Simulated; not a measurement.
# Pu2SO2, r2SCAN +U: a self-consistent calculation at fixed positions

Program: an electronic-structure code (development build), plane waves with its own PAW datasets. The cell matches entry 2310990 of the Crystallography Open Database, at 1.009 times its volume per atom.

## Input

Lengths are in Å, energies in eV and positions fractional. Keys for the starting density, mixing and convergence are left out.

```yaml
crystal:
  lattice:
    - [1.969176, 3.410712, 0.0]
    - [-1.969176, 3.410712, 0.0]
    - [0.0, 0.0, 6.808627]
  atoms:
    - { symbol: Pu, position: [0.3333, 0.3334, 0.29], spin: 5.0 }
    - { symbol: Pu, position: [0.6667, 0.6666, 0.71], spin: -5.0 }
    - { symbol: S, position: [0.0, 0.0, 0.0] }
    - { symbol: O, position: [0.3333, 0.3334, 0.64] }
    - { symbol: O, position: [0.6667, 0.6666, 0.36] }
kpoints:
  mp_grid: { grid: [5, 5, 3], shift: [0.0, 0.0, 0.0] }
magnetization:
  spin_polarized: true
scf:
  occupations: { method: fermi_dirac }
hamiltonian:
  pseudopotentials: { kind: paw }
  xc: r2scan
  hubbard:
    projectors: all-electron-ortho-atomic
    sites:
      - { species: Pu, l: f, u_eff: 3.19 }
      - { species: S, l: p, u_eff: 0.0 }
    v: [{ species: [Pu, S], l: [f, p], v: 0.31, r_cut: 3.614 }]
basis:
  ecutwfc: 500
```

## Result

- Free energy: -32209.1686 eV per cell, -6441.8337 eV per atom (its zero depends on the PAW datasets)
- Energy extrapolated to zero smearing: -32209.1686 eV per cell
- Valence electrons: 50
- k-points at the start of the run: 38 (the crystal's symmetry wasn't imposed)
- Spin: collinear
- Total spin moment of the cell: about 0.0 μB

Electrons near each atom are the smooth valence density's integral over a sphere (radii in Å: Pu 1.40, S 1.32, O 0.95). The spheres may overlap, only waves up to 11 Å⁻¹ are summed, and the values aren't ionic charges. The spin moments are the program's own, from other spheres that don't overlap.

| Atom | Electrons | Spin moment, μB |
|---|---|---|
| Pu 1 | 13.25 | 4.38 |
| Pu 2 | 13.25 | -4.38 |
| S 3 | 5.43 | 0.00 |
| O 4 | 5.78 | 0.02 |
| O 5 | 5.78 | -0.02 |

Long-wave Fourier components of the smooth valence density, as the integral over the cell of the density times exp(-iG·r), in electrons:

| h k l | d, Å | Re | Im |
|---|---|---|---|
| 0 0 1 | 6.809 | -8.70 | 0.00 |
| 0 1 0 | 3.411 | -10.4 | 0.00 |
| 1 0 0 | 3.411 | -10.4 | -0.01 |
| 1 1 0 | 3.411 | -10.4 | -0.01 |
| 0 0 2 | 3.404 | -13.7 | 0.00 |
| 0 1 1 | 3.050 | 1.07 | 0.00 |
| 0 1 -1 | 3.050 | 14.3 | 0.00 |
| 1 0 1 | 3.050 | 1.07 | 0.01 |
| 1 0 -1 | 3.050 | 14.3 | -0.01 |
| 1 1 1 | 3.050 | 14.3 | -0.01 |
| 1 1 -1 | 3.050 | 1.07 | 0.01 |
| 0 1 2 | 2.409 | 5.05 | 0.00 |
| 0 1 -2 | 2.409 | 8.99 | 0.00 |
| 1 0 2 | 2.409 | 5.03 | 0.00 |

This state isn't known to be the ground state. An open f shell has many self-consistent states, and a run often ends in a higher one.
